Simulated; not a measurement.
# RuSr2H6, HSE06: a self-consistent calculation at fixed positions

Program: an electronic-structure code (development build), plane waves with its own PAW datasets. The cell matches entry 1541263 of the Crystallography Open Database, at 1.049 times its volume per atom.

## Input

Lengths are in Å, energies in eV and positions fractional. Keys for the starting density, mixing and convergence are left out.

```yaml
crystal:
  lattice:
    - [0.0, 3.860813, 3.860813]
    - [3.860813, 0.0, 3.860813]
    - [3.860813, 3.860813, 0.0]
  atoms:
    - { symbol: Ru, position: [0.0, 0.0, 0.0] }
    - { symbol: Sr, position: [0.25, 0.25, 0.25] }
    - { symbol: Sr, position: [0.75, 0.75, 0.75] }
    - { symbol: H, position: [0.777, 0.223, 0.223] }
    - { symbol: H, position: [0.223, 0.777, 0.223] }
    - { symbol: H, position: [0.223, 0.777, 0.777] }
    - { symbol: H, position: [0.777, 0.223, 0.777] }
    - { symbol: H, position: [0.223, 0.223, 0.777] }
    - { symbol: H, position: [0.777, 0.777, 0.223] }
kpoints:
  mp_grid: { grid: [2, 2, 2], shift: [0, 0, 0] }
magnetization:
  spin_polarized: false
scf:
  occupations: { method: gaussian, width: 0.0254 }
hamiltonian:
  pseudopotentials: { kind: paw }
  xc: hse06
basis:
  ecutwfc: 420
```

## Result

The hybrid ran on the mesh above. Its free energy and density were then corrected to a 4×4×4 mesh, by adding the change that a PBE run showed between the two meshes.

- Free energy: -13075.6150 eV per cell, -1452.8461 eV per atom (its zero depends on the PAW datasets)
- Valence electrons: 42
- k-points at the start of the run: 3
- Spin: not polarised

Electrons near each atom are the smooth valence density's integral over a sphere (radii in Å: Ru 1.40, Sr 1.40, H 0.66). The spheres may overlap, only waves up to 11 Å⁻¹ are summed, and the values aren't ionic charges.

| Atom | Electrons |
|---|---|
| Ru 1 | 15.62 |
| Sr 2 | 7.98 |
| Sr 3 | 7.98 |
| H 4 | 0.69 |
| H 5 | 0.69 |
| H 6 | 0.69 |
| H 7 | 0.69 |
| H 8 | 0.69 |
| H 9 | 0.69 |

Long-wave Fourier components of the smooth valence density, as its integral over the cell times exp(-iG·r), in electrons:

| h k l | d, Å | Re | Im |
|---|---|---|---|
| 0 1 0 | 4.458 | 13.6 | 0.00 |
| 1 0 0 | 4.458 | 13.6 | 0.00 |
| 1 1 1 | 4.458 | 13.6 | 0.00 |
| 0 0 1 | 4.458 | 13.6 | 0.00 |
| 1 1 0 | 3.861 | 1.62 | 0.00 |
| 0 1 1 | 3.861 | 1.62 | 0.00 |
| 1 0 1 | 3.861 | 1.62 | 0.00 |
| 0 1 -1 | 2.730 | 15.7 | 0.00 |
| 1 0 -1 | 2.730 | 15.7 | 0.00 |
| 1 2 1 | 2.730 | 15.7 | 0.00 |
| 1 -1 0 | 2.730 | 15.7 | 0.00 |
| 2 1 1 | 2.730 | 15.7 | 0.00 |
| 1 1 2 | 2.730 | 15.7 | 0.00 |
| 0 2 1 | 2.328 | 6.89 | 0.00 |

This state isn't known to be the ground state.
